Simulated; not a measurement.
# Ca2S2O8, revPBE: a self-consistent calculation at fixed positions

Program: an electronic-structure code (development build), plane waves with its own PAW datasets. The cell matches entry 9004096 of the Crystallography Open Database, at 0.989 times its volume per atom.

## Input

Lengths are in Å, energies in eV and positions fractional. Keys for the starting density, mixing and convergence are left out.

```yaml
crystal:
  lattice:
    - [-6.9660609, 0.0, 0.0]
    - [0.0, -3.4840266, 3.11047121]
    - [0.0, 3.4840266, 3.11047121]
  atoms:
    - { symbol: Ca, position: [0.25, 0.3476, 0.3476] }
    - { symbol: Ca, position: [0.75, 0.6524, 0.6524] }
    - { symbol: S, position: [0.75, 0.15556, 0.15556] }
    - { symbol: S, position: [0.25, 0.84444, 0.84444] }
    - { symbol: O, position: [0.75, 0.8463, 0.1861] }
    - { symbol: O, position: [0.75, 0.1861, 0.8463] }
    - { symbol: O, position: [0.25, 0.1537, 0.8139] }
    - { symbol: O, position: [0.25, 0.8139, 0.1537] }
    - { symbol: O, position: [0.9181, 0.2975, 0.2975] }
    - { symbol: O, position: [0.5819, 0.2975, 0.2975] }
    - { symbol: O, position: [0.4181, 0.7025, 0.7025] }
    - { symbol: O, position: [0.0819, 0.7025, 0.7025] }
kpoints:
  mp_grid: { grid: [3, 4, 4], shift: [0.5, 0.0, 0.0] }
magnetization:
  spin_polarized: false
scf:
  occupations: { method: fermi_dirac }
  lower_state_search: "off"
hamiltonian:
  pseudopotentials: { kind: paw }
  xc: revpbe
basis:
  ecutwfc: 420
```

## Result

- Free energy: -10004.7005 eV per cell, -833.7250 eV per atom (its zero depends on the PAW datasets)
- Energy extrapolated to zero smearing: -10004.7005 eV per cell
- Valence electrons: 80
- k-points at the start of the run: 14
- Spin: not polarised

Electrons near each atom are the smooth valence density's integral over a sphere (radii in Å: Ca 1.40, S 1.32, O 0.95). The spheres may overlap, only waves up to 11 Å⁻¹ are summed, and the values aren't ionic charges.

| Atom | Electrons |
|---|---|
| Ca 1 | 8.45 |
| Ca 2 | 8.45 |
| S 3 | 10.46 |
| S 4 | 10.46 |
| O 5 | 5.99 |
| O 6 | 5.99 |
| O 7 | 5.99 |
| O 8 | 5.99 |
| O 9 | 6.01 |
| O 10 | 6.01 |
| O 11 | 6.01 |
| O 12 | 6.01 |

Long-wave Fourier components of the smooth valence density, as its integral over the cell times exp(-iG·r), in electrons:

| h k l | d, Å | Re | Im |
|---|---|---|---|
| 0 0 1 | 4.641 | -0.24 | 0.00 |
| 0 1 0 | 4.641 | -0.24 | 0.00 |
| 1 0 1 | 3.862 | 4.94 | 0.00 |
| 1 0 -1 | 3.862 | -4.94 | 0.00 |
| 1 1 0 | 3.862 | 4.94 | 0.00 |
| 1 -1 0 | 3.862 | -4.94 | 0.00 |
| 0 1 -1 | 3.484 | 27.2 | 0.00 |
| 2 0 0 | 3.483 | -27.5 | 0.00 |
| 0 1 1 | 3.111 | -2.83 | 0.00 |
| 1 1 1 | 2.840 | 12.5 | 0.00 |
| 1 -1 -1 | 2.840 | -12.5 | 0.00 |
| 2 0 1 | 2.786 | -6.93 | 0.00 |
| 2 0 -1 | 2.786 | -6.93 | 0.00 |
| 2 1 0 | 2.786 | -6.93 | 0.00 |

This state isn't known to be the ground state.
